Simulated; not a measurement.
# N8Si4Sm4, a composed functional: a self-consistent calculation at fixed positions

Program: an electronic-structure code (development build), plane waves with its own PAW datasets. The cell is a known structure type with other elements put in, at an estimated volume. It was generated, and needn't be a real material.

## Input

Lengths are in Å, energies in eV and positions fractional. Keys for the starting density, mixing and convergence are left out.

```yaml
crystal:
  lattice:
    - [5.861775, 0.0, 0.0]
    - [0.0, 7.251981, 0.0]
    - [0.0, 0.0, 5.639342]
  atoms:
    - { symbol: "N", position: [0.0478, 0.0906, 0.348] }
    - { symbol: "N", position: [0.9522, 0.9094, 0.848] }
    - { symbol: "N", position: [0.4522, 0.5906, 0.848] }
    - { symbol: "N", position: [0.5478, 0.4094, 0.348] }
    - { symbol: "N", position: [0.1133, 0.6593, 0.42] }
    - { symbol: "N", position: [0.8867, 0.3407, 0.92] }
    - { symbol: "N", position: [0.3867, 0.1593, 0.92] }
    - { symbol: "N", position: [0.6133, 0.8407, 0.42] }
    - { symbol: Si, position: [0.067, 0.126, 0.006] }
    - { symbol: Si, position: [0.933, 0.874, 0.506] }
    - { symbol: Si, position: [0.433, 0.626, 0.506] }
    - { symbol: Si, position: [0.567, 0.374, 0.006] }
    - { symbol: Sm, position: [0.077, 0.624, 0.0] }
    - { symbol: Sm, position: [0.923, 0.376, 0.5] }
    - { symbol: Sm, position: [0.423, 0.124, 0.5] }
    - { symbol: Sm, position: [0.577, 0.876, 0.0] }
kpoints:
  mp_grid: { grid: [3, 3, 3], shift: [0.5, 0.0, 0.5] }
magnetization:
  spin_polarized: false
scf:
  occupations: { method: fermi_dirac }
  lower_state_search: "off"
hamiltonian:
  pseudopotentials: { kind: paw }
  xc: { exchange: { b88: 0.77, rpw86: 0.23 }, correlation: vwn5 }
basis:
  ecutwfc: 420
```

## Result

- Free energy: -39164.3844 eV per cell, -2447.7740 eV per atom (its zero depends on the PAW datasets)
- Energy extrapolated to zero smearing: -39163.8062 eV per cell
- Valence electrons: 120
- k-points at the start of the run: 8
- Spin: not polarised

Electrons near each atom are the smooth valence density's integral over a sphere (radii in Å: N 1.02, Si 1.40, Sm 1.40). The spheres may overlap, only waves up to 11 Å⁻¹ are summed, and the values aren't ionic charges.

| Atom | Electrons |
|---|---|
| N 1 | 4.99 |
| N 2 | 4.99 |
| N 3 | 4.99 |
| N 4 | 4.99 |
| N 5 | 4.97 |
| N 6 | 4.97 |
| N 7 | 4.97 |
| N 8 | 4.97 |
| Si 9 | 3.95 |
| Si 10 | 3.95 |
| Si 11 | 3.95 |
| Si 12 | 3.95 |
| Sm 13 | 13.96 |
| Sm 14 | 13.96 |
| Sm 15 | 13.96 |
| Sm 16 | 13.96 |

Long-wave Fourier components of the smooth valence density, as its integral over the cell times exp(-iG·r), in electrons:

| h k l | d, Å | Re | Im |
|---|---|---|---|
| 1 1 0 | 4.559 | -17.5 | 0.00 |
| 1 -1 0 | 4.559 | -17.5 | 0.00 |
| 0 1 1 | 4.452 | -0.84 | 19.7 |
| 0 1 -1 | 4.452 | 0.84 | 19.7 |
| 0 2 0 | 3.626 | 0.42 | 0.00 |
| 1 1 1 | 3.545 | -0.63 | 9.18 |
| 1 1 -1 | 3.545 | 0.63 | 9.18 |
| 1 -1 1 | 3.545 | -0.63 | 9.18 |
| 1 -1 -1 | 3.545 | 0.63 | 9.18 |
| 1 2 0 | 3.084 | -31.0 | 0.00 |
| 1 -2 0 | 3.084 | 31.0 | 0.00 |
| 2 0 0 | 2.931 | 35.5 | 0.00 |
| 0 0 2 | 2.820 | 39.0 | 24.0 |
| 2 1 0 | 2.717 | 24.0 | 0.00 |

This state isn't known to be the ground state.
